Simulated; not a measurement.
# Tl3Pd3Gd3, r2SCAN: a self-consistent calculation at fixed positions

Program: an electronic-structure code (development build), plane waves with its own PAW datasets. The cell is a slab in vacuum. It was generated, and needn't be a real material.

## Input

Lengths are in Å, energies in eV and positions fractional. Keys for the starting density, mixing and convergence are left out.

```yaml
crystal:
  lattice:
    - [7.786691, 0.0, 0.0]
    - [3.881169, -6.755349, 0.0]
    - [0.0, 0.0, 18.99436198]
  atoms:
    - { symbol: Tl, position: [0.74861, 0.245536, 0.55147706] }
    - { symbol: Tl, position: [0.990294, 0.760663, 0.54938471] }
    - { symbol: Tl, position: [0.232748, 0.005225, 0.55249879] }
    - { symbol: Pd, position: [0.0182, 0.997256, 0.45486807] }
    - { symbol: Pd, position: [0.339543, 0.314084, 0.55155751] }
    - { symbol: Pd, position: [0.671867, 0.670676, 0.55149315] }
    - { symbol: Gd, position: [0.416232, 0.57445, 0.44750121] }
    - { symbol: Gd, position: [0.00143, 0.401652, 0.4483868] }
    - { symbol: Gd, position: [0.5821, 0.000975, 0.45073783] }
kpoints:
  mp_grid: { grid: [3, 3, 1], shift: [0.0, 0.5, 0.0] }
magnetization:
  spin_polarized: false
scf:
  occupations: { method: fermi_dirac, width: 0.0453 }
hamiltonian:
  pseudopotentials: { kind: paw }
  xc: r2scan
efield:
  axis: 3
  dipole_correction: true
  amplitude: -0.252
basis:
  ecutwfc: 500
```

## Result

- Free energy: -83346.6535 eV per cell, -9260.7393 eV per atom (its zero depends on the PAW datasets)
- Energy extrapolated to zero smearing: -83346.6156 eV per cell
- Valence electrons: 147
- k-points at the start of the run: 5
- Spin: not polarised

Electrons near each atom are the smooth valence density's integral over a sphere (radii in Å: Tl 1.40, Pd 1.40, Gd 1.40). The spheres may overlap, only waves up to 11 Å⁻¹ are summed, and the values aren't ionic charges.

| Atom | Electrons |
|---|---|
| Tl 1 | 11.32 |
| Tl 2 | 11.33 |
| Tl 3 | 11.38 |
| Pd 4 | 17.39 |
| Pd 5 | 17.19 |
| Pd 6 | 17.17 |
| Gd 7 | 15.79 |
| Gd 8 | 15.80 |
| Gd 9 | 15.82 |

Long-wave Fourier components of the smooth valence density, as the integral over the cell of the density times exp(-iG·r), in electrons:

| h k l | d, Å | Re | Im |
|---|---|---|---|
| 0 0 1 | 18.994 | -137 | 1.91 |
| 0 0 2 | 9.497 | 111 | -3.32 |
| 0 1 0 | 6.755 | 3.46 | -2.92 |
| 1 0 0 | 6.752 | 0.68 | -0.82 |
| 1 1 0 | 6.741 | -0.64 | -1.62 |
| 0 1 1 | 6.365 | -3.50 | 1.16 |
| 0 1 -1 | 6.365 | -3.37 | 4.22 |
| 1 0 1 | 6.362 | -1.89 | -1.93 |
| 1 0 -1 | 6.362 | 0.33 | 3.37 |
| 1 1 1 | 6.353 | 0.07 | -2.11 |
| 1 1 -1 | 6.353 | 1.04 | 4.98 |
| 0 0 3 | 6.332 | -74.9 | 3.79 |
| 0 1 2 | 5.505 | 3.54 | 1.01 |
| 0 1 -2 | 5.505 | 3.24 | -5.14 |

This state isn't known to be the ground state. Spin polarisation was switched off, and a magnetic state may lie much lower.
